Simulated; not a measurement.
# Ga4Te4, a composed functional: a self-consistent calculation at fixed positions

Program: an electronic-structure code (development build), plane waves with its own PAW datasets. The cell is a known structure type with other elements put in, at an estimated volume, with no exact symmetry. It was generated, and needn't be a real material.

## Input

Lengths are in Å, energies in eV and positions fractional. Keys for the starting density, mixing and convergence are left out.

```yaml
crystal:
  lattice:
    - [4.03231833, -0.13357913, 0.02173558]
    - [-2.13184219, 3.59809728, -0.01468008]
    - [0.09227448, -0.01868978, 17.54798307]
  atoms:
    - { symbol: Ga, position: [0.422129, 0.64765, 0.90535] }
    - { symbol: Ga, position: [0.697592, 0.357864, 0.394735] }
    - { symbol: Ga, position: [0.219455, 0.655824, 0.598156] }
    - { symbol: Ga, position: [0.674091, 0.332425, 0.109391] }
    - { symbol: Te, position: [0.362111, 0.66169, 0.18501] }
    - { symbol: Te, position: [0.678523, 0.26248, 0.677866] }
    - { symbol: Te, position: [0.381461, 0.6461, 0.322422] }
    - { symbol: Te, position: [0.616028, 0.309514, 0.815278] }
kpoints:
  mp_grid: { grid: [5, 5, 1], shift: [0.0, 0.0, 0.5] }
magnetization:
  spin_polarized: false
scf:
  occupations: { method: fermi_dirac }
  lower_state_search: "off"
hamiltonian:
  pseudopotentials: { kind: paw }
  xc:
    exchange: { pbe: { weight: 1.0, kappa: 0.567, mu: 0.235 } }
    correlation: pbe
basis:
  ecutwfc: 420
```

## Result

- Free energy: -43079.8583 eV per cell, -5384.9823 eV per atom (its zero depends on the PAW datasets)
- Energy extrapolated to zero smearing: -43079.8510 eV per cell
- Valence electrons: 116
- k-points at the start of the run: 13
- Spin: not polarised

Electrons near each atom are the smooth valence density's integral over a sphere (radii in Å: Ga 1.40, Te 1.40). The spheres may overlap, only waves up to 11 Å⁻¹ are summed, and the values aren't ionic charges.

| Atom | Electrons |
|---|---|
| Ga 1 | 11.80 |
| Ga 2 | 11.95 |
| Ga 3 | 12.02 |
| Ga 4 | 11.90 |
| Te 5 | 14.40 |
| Te 6 | 14.43 |
| Te 7 | 14.42 |
| Te 8 | 14.35 |

Long-wave Fourier components of the smooth valence density, as the integral over the cell of the density times exp(-iG·r), in electrons:

| h k l | d, Å | Re | Im |
|---|---|---|---|
| 0 0 1 | 17.547 | -1.33 | -1.39 |
| 0 0 2 | 8.774 | -24.4 | -0.26 |
| 0 0 3 | 5.849 | 0.85 | 1.57 |
| 0 0 4 | 4.387 | -42.7 | 1.67 |
| 1 -1 0 | 3.599 | -35.8 | 2.45 |
| 1 -1 1 | 3.533 | 25.2 | -2.73 |
| 0 1 0 | 3.526 | -39.2 | -3.27 |
| 1 -1 -1 | 3.519 | -4.53 | 8.31 |
| 0 0 5 | 3.509 | 3.10 | 6.57 |
| 0 1 -1 | 3.458 | -14.9 | -7.07 |
| 0 1 1 | 3.455 | 15.1 | 6.80 |
| 1 0 0 | 3.401 | -40.8 | 5.04 |
| 1 0 1 | 3.344 | -18.8 | 4.88 |
| 1 -1 2 | 3.342 | 2.63 | 13.7 |

This state isn't known to be the ground state.
